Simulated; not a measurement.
# Cm2As2, PBE: a self-consistent calculation at fixed positions

Program: an electronic-structure code (development build), plane waves with its own PAW datasets. The cell is a known structure type with other elements put in, at an estimated volume. It was generated, and needn't be a real material.

## Input

Lengths are in Å, energies in eV and positions fractional. Keys for the starting density, mixing and convergence are left out.

```yaml
crystal:
  lattice:
    - [6.01727038, 3.00863519, 3.00863519]
    - [3.00863519, 6.01727038, 3.00863519]
    - [3.00863519, 3.00863519, 6.01727038]
  atoms:
    - { symbol: Cm, position: [0.0, 0.0, 0.0], spin: 7.0 }
    - { symbol: Cm, position: [0.5, 0.5, 0.5], spin: 7.0 }
    - { symbol: As, position: [0.25, 0.25, 0.25] }
    - { symbol: As, position: [0.75, 0.75, 0.75] }
kpoints:
  mp_grid: { grid: [5, 5, 5], shift: [0.0, 0.0, 0.0] }
magnetization:
  spin_polarized: true
scf:
  occupations: { method: fermi_dirac, width: 0.0419 }
hamiltonian:
  pseudopotentials: { kind: paw }
  xc: pbe
basis:
  ecutwfc: 420
```

## Result

- Free energy: -42106.2020 eV per cell, -10526.5505 eV per atom (its zero depends on the PAW datasets)
- Energy extrapolated to zero smearing: -42106.2009 eV per cell
- Valence electrons: 66
- k-points at the start of the run: 19
- Spin: collinear
- Total spin moment of the cell: about 14.0 μB

Electrons near each atom are the smooth valence density's integral over a sphere (radii in Å: Cm 1.40, As 1.40). The spheres may overlap, only waves up to 11 Å⁻¹ are summed, and the values aren't ionic charges. The spin moments are the program's own, from other spheres that don't overlap.

| Atom | Electrons | Spin moment, μB |
|---|---|---|
| Cm 1 | 15.28 | 6.74 |
| Cm 2 | 15.28 | 6.74 |
| As 3 | 14.20 | -0.07 |
| As 4 | 14.20 | -0.07 |

Long-wave Fourier components of the smooth valence density, as its integral over the cell times exp(-iG·r), in electrons:

| h k l | d, Å | Re | Im |
|---|---|---|---|
| 0 1 1 | 3.474 | -0.34 | 0.00 |
| 1 0 1 | 3.474 | -0.34 | 0.00 |
| 1 1 0 | 3.474 | -0.34 | 0.00 |
| 2 2 2 | 3.474 | -0.33 | 0.00 |
| 1 2 1 | 3.009 | 39.4 | 0.00 |
| 1 1 2 | 3.009 | 39.4 | 0.00 |
| 2 1 1 | 3.009 | 39.4 | 0.00 |
| 0 1 -1 | 2.127 | 27.3 | 0.00 |
| 1 0 -1 | 2.127 | 27.3 | 0.00 |
| 1 -1 0 | 2.127 | 27.3 | 0.00 |
| 2 3 3 | 2.127 | 27.3 | 0.00 |
| 3 2 3 | 2.127 | 27.3 | 0.00 |
| 3 3 2 | 2.127 | 27.3 | 0.00 |
| 1 2 3 | 1.814 | -3.64 | 0.00 |

This state isn't known to be the ground state. An open f shell has many self-consistent states, and a run often ends in a higher one.
